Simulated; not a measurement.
# F5Rb3V, PBE +U: a self-consistent calculation at fixed positions

Program: an electronic-structure code (development build), plane waves with its own PAW datasets. The cell is a crystal's, with a point defect. It was generated, and needn't be a real material.

## Input

Lengths are in Å, energies in eV and positions fractional. Keys for the starting density, mixing and convergence are left out.

```yaml
crystal:
  lattice:
    - [0.002477, 4.543689, 4.535321]
    - [4.497846, 0.001299, 4.536499]
    - [4.494369, 4.54139, 0.004775]
  atoms:
    - { symbol: F, position: [0.73726, 0.209139, 0.281086] }
    - { symbol: F, position: [0.180504, 0.773014, 0.236178] }
    - { symbol: F, position: [0.208568, 0.755086, 0.803056] }
    - { symbol: F, position: [0.742471, 0.291987, 0.756922] }
    - { symbol: F, position: [0.763424, 0.712821, 0.242056] }
    - { symbol: Rb, position: [0.475573, 0.466648, 0.510004] }
    - { symbol: V, position: [0.005532, 0.966942, 0.97639] }
    - { symbol: Rb, position: [0.259892, 0.247503, 0.257481] }
    - { symbol: Rb, position: [0.747347, 0.754288, 0.736377] }
kpoints:
  mp_grid: { grid: [4, 4, 4], shift: [0.5, 0.5, 0.0] }
magnetization:
  spin_polarized: true
scf:
  occupations: { method: fermi_dirac, width: 0.0106 }
hamiltonian:
  pseudopotentials: { kind: paw }
  xc: pbe
  hubbard:
    projectors: all-electron-ortho-atomic
    sites: [{ species: V, l: d, u_eff: 3.14 }]
    double_counting: amf
total_charge: 1
basis:
  ecutwfc: 420
```

## Result

- Free energy: -16770.0772 eV per cell, -1863.3419 eV per atom (its zero depends on the PAW datasets)
- Energy extrapolated to zero smearing: -16770.0772 eV per cell
- Valence electrons: 74
- k-points at the start of the run: 32
- Spin: collinear, with every site's spin moment under 0.01 μB

Electrons near each atom are the smooth valence density's integral over a sphere (radii in Å: F 0.96, Rb 1.40, V 1.40). The spheres may overlap, only waves up to 11 Å⁻¹ are summed, and the values aren't ionic charges.

| Atom | Electrons |
|---|---|
| F 1 | 6.67 |
| F 2 | 6.66 |
| F 3 | 6.74 |
| F 4 | 6.64 |
| F 5 | 6.63 |
| Rb 6 | 7.64 |
| V 7 | 12.24 |
| Rb 8 | 7.42 |
| Rb 9 | 7.42 |

Eigenvalues of the Hubbard occupation matrices (spin up; spin down):

- V 7 3d: 0.07 0.13 0.14 0.23 1.00; 0.07 0.13 0.14 0.23 0.99

Long-wave Fourier components of the smooth valence density, as its integral over the cell times exp(-iG·r), in electrons:

| h k l | d, Å | Re | Im |
|---|---|---|---|
| 1 1 1 | 5.226 | 9.17 | 8.10 |
| 0 1 0 | 5.224 | 3.59 | 7.57 |
| 1 0 0 | 5.223 | 7.59 | 6.34 |
| 0 0 1 | 5.219 | 4.91 | -5.14 |
| 1 0 1 | 4.542 | 11.1 | -2.93 |
| 1 1 0 | 4.534 | 21.9 | 7.47 |
| 0 1 1 | 4.495 | 9.59 | 5.54 |
| 2 1 1 | 3.210 | 17.3 | 2.79 |
| 0 1 -1 | 3.207 | 15.8 | 7.38 |
| 1 -1 0 | 3.195 | 5.89 | -9.70 |
| 1 1 2 | 3.195 | 5.03 | 8.25 |
| 1 2 1 | 3.194 | 14.7 | 1.08 |
| 1 0 -1 | 3.190 | 17.0 | -2.31 |
| 2 1 2 | 2.736 | -3.13 | 5.05 |

This state isn't known to be the ground state.
